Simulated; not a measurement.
# MgTl, PBE: a self-consistent calculation at fixed positions

Program: an electronic-structure code (development build), plane waves with its own PAW datasets. The cell matches entry 1523145 of the Crystallography Open Database, at 1.025 times its volume per atom.

## Input

Lengths are in Å, energies in eV and positions fractional. Keys for the starting density, mixing and convergence are left out.

```yaml
crystal:
  lattice:
    - [3.664581, 0.0, 0.0]
    - [0.0, 3.664581, 0.0]
    - [0.0, 0.0, 3.664581]
  atoms:
    - { symbol: Mg, position: [0.0, 0.0, 0.0] }
    - { symbol: Tl, position: [0.5, 0.5, 0.5] }
kpoints:
  mp_grid: { grid: [5, 5, 5], shift: [0.0, 0.0, 0.0] }
magnetization:
  spin_polarized: false
scf:
  occupations: { method: fermi_dirac }
  lower_state_search: "off"
hamiltonian:
  pseudopotentials: { kind: paw }
  xc: pbe
basis:
  ecutwfc: 420
```

## Result

- Free energy: -13368.0262 eV per cell, -6684.0131 eV per atom (its zero depends on the PAW datasets)
- Energy extrapolated to zero smearing: -13368.0190 eV per cell
- Valence electrons: 23
- k-points at the start of the run: 10
- Spin: not polarised

Electrons near each atom are the smooth valence density's integral over a sphere (radii in Å: Mg 1.40, Tl 1.40). The spheres may overlap, only waves up to 11 Å⁻¹ are summed, and the values aren't ionic charges.

| Atom | Electrons |
|---|---|
| Mg 1 | 8.80 |
| Tl 2 | 11.33 |

Long-wave Fourier components of the smooth valence density, as its integral over the cell times exp(-iG·r), in electrons:

| h k l | d, Å | Re | Im |
|---|---|---|---|
| 0 0 1 | 3.665 | -0.70 | 0.00 |
| 0 1 0 | 3.665 | -0.70 | 0.00 |
| 1 0 0 | 3.665 | -0.70 | 0.00 |
| 0 1 1 | 2.591 | 12.3 | 0.00 |
| 0 1 -1 | 2.591 | 12.3 | 0.00 |
| 1 0 1 | 2.591 | 12.3 | 0.00 |
| 1 0 -1 | 2.591 | 12.3 | 0.00 |
| 1 1 0 | 2.591 | 12.3 | 0.00 |
| 1 -1 0 | 2.591 | 12.3 | 0.00 |
| 1 1 1 | 2.116 | 1.77 | 0.00 |
| 1 1 -1 | 2.116 | 1.77 | 0.00 |
| 1 -1 1 | 2.116 | 1.77 | 0.00 |
| 1 -1 -1 | 2.116 | 1.77 | 0.00 |
| 0 0 2 | 1.832 | 8.60 | 0.00 |

This state isn't known to be the ground state.
